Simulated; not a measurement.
# SnB2O6Mg, r2SCAN: a self-consistent calculation at fixed positions

Program: an electronic-structure code (development build), plane waves with its own PAW datasets. The cell is strained, with displaced atoms. It was generated, and needn't be a real material.

## Input

Lengths are in Å, energies in eV and positions fractional. Keys for the starting density, mixing and convergence are left out.

```yaml
crystal:
  lattice:
    - [2.545327, 4.316328, -0.064917]
    - [-2.281206, 4.163838, -0.009612]
    - [-2.427719, 1.291618, 4.896066]
  atoms:
    - { symbol: Sn, position: [0.501031, 0.011076, 0.489829] }
    - { symbol: B, position: [0.261556, 0.463942, 0.794098] }
    - { symbol: B, position: [0.72918, 0.555447, 0.190555] }
    - { symbol: O, position: [0.522243, 0.235599, 0.750243] }
    - { symbol: O, position: [0.23805, 0.773638, 0.736605] }
    - { symbol: O, position: [0.982663, 0.501051, 0.73513] }
    - { symbol: O, position: [0.461368, 0.760007, 0.264282] }
    - { symbol: O, position: [0.747441, 0.226116, 0.263578] }
    - { symbol: O, position: [0.035085, 0.493014, 0.259688] }
    - { symbol: Mg, position: [0.008519, 0.997028, 0.01444] }
kpoints:
  mp_grid: { grid: [5, 5, 4], shift: [0.0, 0.5, 0.5] }
magnetization:
  spin_polarized: false
scf:
  occupations: { method: fermi_dirac, width: 0.0437 }
  lower_state_search: "off"
hamiltonian:
  pseudopotentials: { kind: paw }
  xc: r2scan
basis:
  ecutwfc: 500
```

## Result

- Free energy: -11695.9466 eV per cell, -1169.5947 eV per atom (its zero depends on the PAW datasets)
- Energy extrapolated to zero smearing: -11695.9466 eV per cell
- Valence electrons: 66
- k-points at the start of the run: 50
- Spin: not polarised

Electrons near each atom are the smooth valence density's integral over a sphere (radii in Å: Sn 1.40, B 1.15, O 0.95, Mg 1.40). The spheres may overlap, only waves up to 11 Å⁻¹ are summed, and the values aren't ionic charges.

| Atom | Electrons |
|---|---|
| Sn 1 | 12.21 |
| B 2 | 6.12 |
| B 3 | 4.98 |
| O 4 | 5.95 |
| O 5 | 5.94 |
| O 6 | 5.95 |
| O 7 | 5.91 |
| O 8 | 5.90 |
| O 9 | 5.90 |
| Mg 10 | 9.22 |

Long-wave Fourier components of the smooth valence density, as the integral over the cell of the density times exp(-iG·r), in electrons:

| h k l | d, Å | Re | Im |
|---|---|---|---|
| 0 0 1 | 4.879 | -3.45 | -1.28 |
| 1 0 0 | 4.098 | -1.81 | -1.51 |
| 1 1 0 | 4.085 | -1.16 | 1.46 |
| 0 1 1 | 3.941 | -1.45 | -0.86 |
| 1 0 -1 | 3.758 | 7.10 | -0.65 |
| 1 1 1 | 3.638 | 6.32 | -1.31 |
| 0 1 0 | 3.547 | 6.15 | -0.51 |
| 1 1 -1 | 2.792 | 22.3 | 0.12 |
| 1 0 1 | 2.749 | 21.2 | 0.00 |
| 0 1 2 | 2.739 | 23.1 | -0.09 |
| 2 1 0 | 2.504 | 4.27 | -0.78 |
| 1 0 -2 | 2.454 | -0.26 | 3.61 |
| 0 0 2 | 2.440 | -11.4 | 0.03 |
| 1 -1 -1 | 2.409 | 5.63 | -0.38 |

This state isn't known to be the ground state.
